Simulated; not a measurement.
# La3NAl, Hartree-Fock: a self-consistent calculation at fixed positions

Program: an electronic-structure code (development build), plane waves with its own PAW datasets. The cell is a known structure type with other elements put in, at an estimated volume. It was generated, and needn't be a real material.

## Input

Lengths are in Å, energies in eV and positions fractional. Keys for the starting density, mixing and convergence are left out.

```yaml
crystal:
  lattice:
    - [4.983309, 0.0, 0.0]
    - [0.0, 4.983309, 0.0]
    - [0.0, 0.0, 4.983309]
  atoms:
    - { symbol: La, position: [0.5, 0.5, 0.0] }
    - { symbol: La, position: [0.0, 0.5, 0.5] }
    - { symbol: La, position: [0.5, 0.0, 0.5] }
    - { symbol: "N", position: [0.5, 0.5, 0.5] }
    - { symbol: Al, position: [0.0, 0.0, 0.0] }
kpoints:
  mp_grid: { grid: [2, 2, 2], shift: [0, 0, 0] }
magnetization:
  spin_polarized: false
scf:
  occupations: { method: fermi_dirac, width: 0.0131 }
hamiltonian:
  pseudopotentials: { kind: paw }
  xc: hf
basis:
  ecutwfc: 420
```

## Result

The hybrid ran on the mesh above. Its free energy and density were then corrected to a 4×4×4 mesh, by adding the change that a PBE run showed between the two meshes.

- Free energy: -19442.6301 eV per cell, -3888.5260 eV per atom (its zero depends on the PAW datasets)
- Valence electrons: 41
- k-points at the start of the run: 4
- Spin: not polarised

Electrons near each atom are the smooth valence density's integral over a sphere (radii in Å: La 1.40, N 1.02, Al 1.40). The spheres may overlap, only waves up to 11 Å⁻¹ are summed, and the values aren't ionic charges.

| Atom | Electrons |
|---|---|
| La 1 | 8.20 |
| La 2 | 8.20 |
| La 3 | 8.20 |
| N 4 | 5.06 |
| Al 5 | 1.94 |

Long-wave Fourier components of the smooth valence density, as its integral over the cell times exp(-iG·r), in electrons:

| h k l | d, Å | Re | Im |
|---|---|---|---|
| 0 0 1 | 4.983 | -10.0 | 0.00 |
| 0 1 0 | 4.983 | -10.0 | 0.00 |
| 1 0 0 | 4.983 | -10.0 | 0.00 |
| 1 1 1 | 2.877 | 7.74 | 0.00 |
| 1 1 -1 | 2.877 | 7.74 | 0.00 |
| 1 -1 1 | 2.877 | 7.74 | 0.00 |
| 1 -1 -1 | 2.877 | 7.74 | 0.00 |
| 0 0 2 | 2.492 | 11.1 | 0.00 |
| 0 2 0 | 2.492 | 11.1 | 0.00 |
| 2 0 0 | 2.492 | 11.1 | 0.00 |
| 0 1 2 | 2.229 | -4.70 | 0.00 |
| 0 1 -2 | 2.229 | -4.70 | 0.00 |
| 0 2 1 | 2.229 | -4.70 | 0.00 |
| 0 2 -1 | 2.229 | -4.70 | 0.00 |

This state isn't known to be the ground state.
